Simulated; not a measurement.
# S8Cu4Eu4, a composed functional: a self-consistent calculation at fixed positions

Program: an electronic-structure code (development build), plane waves with its own PAW datasets. The cell is a known structure type with other elements put in, then strained and with its atoms displaced. It was generated, and needn't be a real material.

## Input

Lengths are in Å, energies in eV and positions fractional. Keys for the starting density, mixing and convergence are left out.

```yaml
crystal:
  lattice:
    - [4.380472, 0.2702, 5.240734]
    - [0.142452, 7.185612, 0.268119]
    - [-4.524742, 0.098111, 4.976979]
  atoms:
    - { symbol: S, position: [0.580288, 0.224587, 0.004508] }
    - { symbol: S, position: [0.40428, 0.729896, 0.497841] }
    - { symbol: S, position: [0.44161, 0.756613, 0.992139] }
    - { symbol: S, position: [0.577699, 0.274948, 0.483239] }
    - { symbol: S, position: [0.079691, 0.389234, 0.225608] }
    - { symbol: S, position: [0.923642, 0.878079, 0.274002] }
    - { symbol: S, position: [0.924136, 0.607438, 0.745132] }
    - { symbol: S, position: [0.088086, 0.121435, 0.753433] }
    - { symbol: Cu, position: [0.912676, 0.165776, 0.085083] }
    - { symbol: Cu, position: [0.091472, 0.670389, 0.449928] }
    - { symbol: Cu, position: [0.095993, 0.855215, 0.968972] }
    - { symbol: Cu, position: [0.915399, 0.359343, 0.598196] }
    - { symbol: Eu, position: [0.304266, 0.074742, 0.294641] }
    - { symbol: Eu, position: [0.665457, 0.539953, 0.171479] }
    - { symbol: Eu, position: [0.717941, 0.925285, 0.689553] }
    - { symbol: Eu, position: [0.343381, 0.442243, 0.814976] }
kpoints:
  mp_grid: { grid: [3, 3, 3], shift: [0.0, 0.5, 0.5] }
magnetization:
  spin_polarized: false
scf:
  occupations: { method: gaussian, width: 0.1052 }
  lower_state_search: "off"
hamiltonian:
  pseudopotentials: { kind: paw }
  xc:
    exchange: { pbe: { weight: 1.0, kappa: 0.762, mu: 0.1641 } }
    correlation: pbesol
basis:
  ecutwfc: 420
```

## Result

- Free energy: -68416.9240 eV per cell, -4276.0577 eV per atom (its zero depends on the PAW datasets)
- Energy extrapolated to zero smearing: -68416.3808 eV per cell
- Valence electrons: 192
- k-points at the start of the run: 14
- Spin: not polarised

Electrons near each atom are the smooth valence density's integral over a sphere (radii in Å: S 1.32, Cu 1.40, Eu 1.40). The spheres may overlap, only waves up to 11 Å⁻¹ are summed, and the values aren't ionic charges.

| Atom | Electrons |
|---|---|
| S 1 | 5.45 |
| S 2 | 5.34 |
| S 3 | 5.45 |
| S 4 | 5.31 |
| S 5 | 5.37 |
| S 6 | 5.46 |
| S 7 | 5.60 |
| S 8 | 5.36 |
| Cu 9 | 18.65 |
| Cu 10 | 18.82 |
| Cu 11 | 18.59 |
| Cu 12 | 18.71 |
| Eu 13 | 14.72 |
| Eu 14 | 14.81 |
| Eu 15 | 14.69 |
| Eu 16 | 14.74 |

Long-wave Fourier components of the smooth valence density, as its integral over the cell times exp(-iG·r), in electrons:

| h k l | d, Å | Re | Im |
|---|---|---|---|
| 0 1 0 | 7.167 | -2.71 | -1.06 |
| 1 0 0 | 6.751 | 36.7 | -0.81 |
| 0 0 1 | 6.663 | 4.57 | -1.17 |
| 1 1 0 | 5.116 | 21.2 | -1.22 |
| 1 0 1 | 5.099 | -8.55 | 0.60 |
| 0 1 1 | 4.924 | 14.6 | -11.4 |
| 0 1 -1 | 4.837 | 19.0 | 1.61 |
| 1 -1 0 | 4.734 | -7.93 | -4.12 |
| 1 0 -1 | 4.451 | 1.11 | -0.79 |
| 1 1 1 | 4.304 | 11.3 | -13.1 |
| 1 -1 1 | 4.019 | 5.91 | -0.82 |
| 1 1 -1 | 3.850 | 53.5 | -1.32 |
| 1 -1 -1 | 3.717 | 54.6 | 1.20 |
| 0 2 0 | 3.584 | -3.74 | 5.17 |

This state isn't known to be the ground state.
